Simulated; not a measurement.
# Br2S2Sc2, r2SCAN: a self-consistent calculation at fixed positions

Program: an electronic-structure code (development build), plane waves with its own PAW datasets. The cell is disordered. It was generated, and needn't be a real material.

## Input

Lengths are in Å, energies in eV and positions fractional. Keys for the starting density, mixing and convergence are left out.

```yaml
crystal:
  lattice:
    - [5.271831, -0.16321, -0.00072]
    - [0.013701, 5.633822, 0.380375]
    - [-0.034206, -1.532188, 5.187643]
  atoms:
    - { symbol: Br, position: [0.343257, 0.076431, 0.893912] }
    - { symbol: Br, position: [0.325423, 0.685413, 0.225067] }
    - { symbol: S, position: [0.613136, 0.246219, 0.411317] }
    - { symbol: S, position: [0.122109, 0.192254, 0.357213] }
    - { symbol: Sc, position: [0.852646, 0.389209, 0.949386] }
    - { symbol: Sc, position: [0.827995, 0.795739, 0.548636] }
kpoints:
  mp_grid: { grid: [4, 3, 4], shift: [0.5, 0.5, 0.0] }
magnetization:
  spin_polarized: false
scf:
  occupations: { method: fermi_dirac, width: 0.0106 }
  lower_state_search: "off"
hamiltonian:
  pseudopotentials: { kind: paw }
  xc: r2scan
basis:
  ecutwfc: 500
```

## Result

- Free energy: -11680.4386 eV per cell, -1946.7398 eV per atom (its zero depends on the PAW datasets)
- Energy extrapolated to zero smearing: -11680.4367 eV per cell
- Valence electrons: 48
- k-points at the start of the run: 24
- Spin: not polarised

Electrons near each atom are the smooth valence density's integral over a sphere (radii in Å: Br 1.40, S 1.32, Sc 1.40). The spheres may overlap, only waves up to 11 Å⁻¹ are summed, and the values aren't ionic charges.

| Atom | Electrons |
|---|---|
| Br 1 | 6.08 |
| Br 2 | 6.08 |
| S 3 | 5.09 |
| S 4 | 5.10 |
| Sc 5 | 9.13 |
| Sc 6 | 9.12 |

Long-wave Fourier components of the smooth valence density, as its integral over the cell times exp(-iG·r), in electrons:

| h k l | d, Å | Re | Im |
|---|---|---|---|
| 0 1 0 | 5.509 | 0.19 | -3.91 |
| 0 0 1 | 5.279 | -1.90 | -2.74 |
| 1 0 0 | 5.272 | 3.74 | 5.20 |
| 0 1 -1 | 4.310 | -5.62 | -9.01 |
| 1 -1 0 | 3.865 | -2.20 | -5.18 |
| 1 1 0 | 3.756 | -3.35 | -4.91 |
| 1 0 -1 | 3.738 | 5.37 | -6.36 |
| 1 0 1 | 3.723 | -6.28 | -2.03 |
| 0 1 1 | 3.454 | -5.61 | -5.27 |
| 1 -1 1 | 3.369 | -7.57 | -0.54 |
| 1 1 -1 | 3.306 | 1.57 | -5.65 |
| 1 -1 -1 | 2.917 | -16.4 | -1.73 |
| 1 1 1 | 2.862 | 2.70 | -16.2 |
| 0 2 0 | 2.754 | -7.79 | 3.72 |

This state isn't known to be the ground state.
